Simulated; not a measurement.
# Ni2C2O6, PBE: a self-consistent calculation at fixed positions

Program: an electronic-structure code (development build), plane waves with its own PAW datasets. The cell is strained, with displaced atoms. It was generated, and needn't be a real material.

## Input

Lengths are in Å, energies in eV and positions fractional. Keys for the starting density, mixing and convergence are left out.

```yaml
crystal:
  lattice:
    - [4.665694, 0.044785, 0.00174]
    - [-2.294062, 3.957836, 0.043094]
    - [-2.318066, 1.358415, 4.899139]
  atoms:
    - { symbol: Ni, position: [0.011408, 0.006908, 0.003318] }
    - { symbol: Ni, position: [0.509293, 0.503425, 0.510116] }
    - { symbol: C, position: [0.242106, 0.750072, 0.742229] }
    - { symbol: C, position: [0.752701, 0.259971, 0.246355] }
    - { symbol: O, position: [0.969204, 0.480101, 0.747945] }
    - { symbol: O, position: [0.534259, 0.756536, 0.749006] }
    - { symbol: O, position: [0.251268, 0.032548, 0.751726] }
    - { symbol: O, position: [0.029691, 0.525627, 0.259346] }
    - { symbol: O, position: [0.469136, 0.254701, 0.245815] }
    - { symbol: O, position: [0.74359, 0.958706, 0.252624] }
kpoints:
  mp_grid: { grid: [5, 5, 4], shift: [0.0, 0.5, 0.5] }
magnetization:
  spin_polarized: false
scf:
  occupations: { method: cold, width: 0.1982 }
  lower_state_search: "off"
hamiltonian:
  pseudopotentials: { kind: paw }
  xc: pbe
basis:
  ecutwfc: 420
```

## Result

- Free energy: -15580.4038 eV per cell, -1558.0404 eV per atom (its zero depends on the PAW datasets)
- Energy extrapolated to zero smearing: -15580.3995 eV per cell
- Valence electrons: 80
- k-points at the start of the run: 50
- Spin: not polarised

Electrons near each atom are the smooth valence density's integral over a sphere (radii in Å: Ni 1.38, C 1.06, O 0.95). The spheres may overlap, only waves up to 11 Å⁻¹ are summed, and the values aren't ionic charges.

| Atom | Electrons |
|---|---|
| Ni 1 | 17.55 |
| Ni 2 | 17.65 |
| C 3 | 5.83 |
| C 4 | 5.73 |
| O 5 | 6.00 |
| O 6 | 5.89 |
| O 7 | 5.95 |
| O 8 | 5.98 |
| O 9 | 5.92 |
| O 10 | 5.87 |

Long-wave Fourier components of the smooth valence density, as the integral over the cell of the density times exp(-iG·r), in electrons:

| h k l | d, Å | Re | Im |
|---|---|---|---|
| 0 0 1 | 4.885 | -0.35 | 0.68 |
| 1 0 0 | 3.923 | -0.08 | -0.06 |
| 1 -1 -1 | 3.861 | -0.01 | -0.45 |
| 0 1 0 | 3.819 | -0.25 | 0.13 |
| 1 0 -1 | 3.533 | 17.9 | -0.87 |
| 0 1 1 | 3.530 | 18.4 | -2.02 |
| 1 -1 0 | 3.489 | 18.4 | -1.33 |
| 1 0 1 | 2.735 | 33.9 | -2.54 |
| 1 -1 -2 | 2.713 | 34.3 | 1.80 |
| 0 1 -1 | 2.666 | 34.2 | -0.48 |
| 0 0 2 | 2.442 | -1.64 | -1.97 |
| 0 1 2 | 2.385 | 0.11 | 0.31 |
| 1 0 -2 | 2.363 | 0.12 | -1.83 |
| 1 -1 1 | 2.350 | 0.71 | 0.13 |

This state isn't known to be the ground state. Spin polarisation was switched off, and a magnetic state may lie much lower.
